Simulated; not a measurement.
# Ba3As4Mo4, r2SCAN: a self-consistent calculation at fixed positions

Program: an electronic-structure code (development build), plane waves with its own PAW datasets. The cell is a known structure type with other elements put in, at an estimated volume. It was generated, and needn't be a real material.

## Input

Lengths are in Å, energies in eV and positions fractional. Keys for the starting density, mixing and convergence are left out.

```yaml
crystal:
  lattice:
    - [0.0, 7.341516, 0.0]
    - [4.813562, 0.0, 0.0]
    - [2.406781, 3.670758, -8.004693]
  atoms:
    - { symbol: Ba, position: [0.0, 0.0, 0.0] }
    - { symbol: Ba, position: [0.6315, 0.1315, 0.737] }
    - { symbol: Ba, position: [0.3685, 0.8685, 0.263] }
    - { symbol: As, position: [0.67334, 0.5, 0.0] }
    - { symbol: As, position: [0.32666, 0.5, 0.0] }
    - { symbol: As, position: [0.21219, 0.21219, 0.57562] }
    - { symbol: As, position: [0.78781, 0.78781, 0.42438] }
    - { symbol: Mo, position: [0.6221, 0.3211, 0.3578] }
    - { symbol: Mo, position: [0.0201, 0.3211, 0.3578] }
    - { symbol: Mo, position: [0.3779, 0.6789, 0.6422] }
    - { symbol: Mo, position: [0.9799, 0.6789, 0.6422] }
kpoints:
  mp_grid: { grid: [3, 4, 3], shift: [0.0, 0.0, 0.5] }
magnetization:
  spin_polarized: false
scf:
  occupations: { method: fermi_dirac }
  lower_state_search: "off"
hamiltonian:
  pseudopotentials: { kind: paw }
  xc: r2scan
basis:
  ecutwfc: 500
```

## Result

- Free energy: -57220.6918 eV per cell, -5201.8811 eV per atom (its zero depends on the PAW datasets)
- Energy extrapolated to zero smearing: -57220.4719 eV per cell
- Valence electrons: 146
- k-points at the start of the run: 14
- Spin: not polarised

Electrons near each atom are the smooth valence density's integral over a sphere (radii in Å: Ba 1.40, As 1.40, Mo 1.40). The spheres may overlap, only waves up to 11 Å⁻¹ are summed, and the values aren't ionic charges.

| Atom | Electrons |
|---|---|
| Ba 1 | 7.37 |
| Ba 2 | 7.45 |
| Ba 3 | 7.45 |
| As 4 | 14.03 |
| As 5 | 14.03 |
| As 6 | 14.07 |
| As 7 | 14.07 |
| Mo 8 | 12.31 |
| Mo 9 | 12.31 |
| Mo 10 | 12.31 |
| Mo 11 | 12.31 |

Long-wave Fourier components of the smooth valence density, as its integral over the cell times exp(-iG·r), in electrons:

| h k l | d, Å | Re | Im |
|---|---|---|---|
| 0 0 1 | 8.005 | -21.9 | 0.00 |
| 1 0 0 | 6.673 | -2.35 | 0.00 |
| 1 0 1 | 6.673 | -2.35 | 0.00 |
| 0 1 0 | 4.610 | -23.3 | 0.00 |
| 0 1 1 | 4.610 | -23.3 | 0.00 |
| 1 0 2 | 4.317 | -25.2 | 0.00 |
| 1 0 -1 | 4.317 | -25.2 | 0.00 |
| 1 1 1 | 4.026 | 16.8 | 0.00 |
| 1 -1 0 | 4.026 | 16.8 | 0.00 |
| 0 0 2 | 4.002 | 23.9 | 0.00 |
| 2 0 1 | 3.671 | -5.69 | 0.00 |
| 1 1 0 | 3.596 | 2.96 | 0.00 |
| 1 1 2 | 3.596 | 2.96 | 0.00 |
| 1 -1 1 | 3.596 | 2.96 | 0.00 |

This state isn't known to be the ground state.
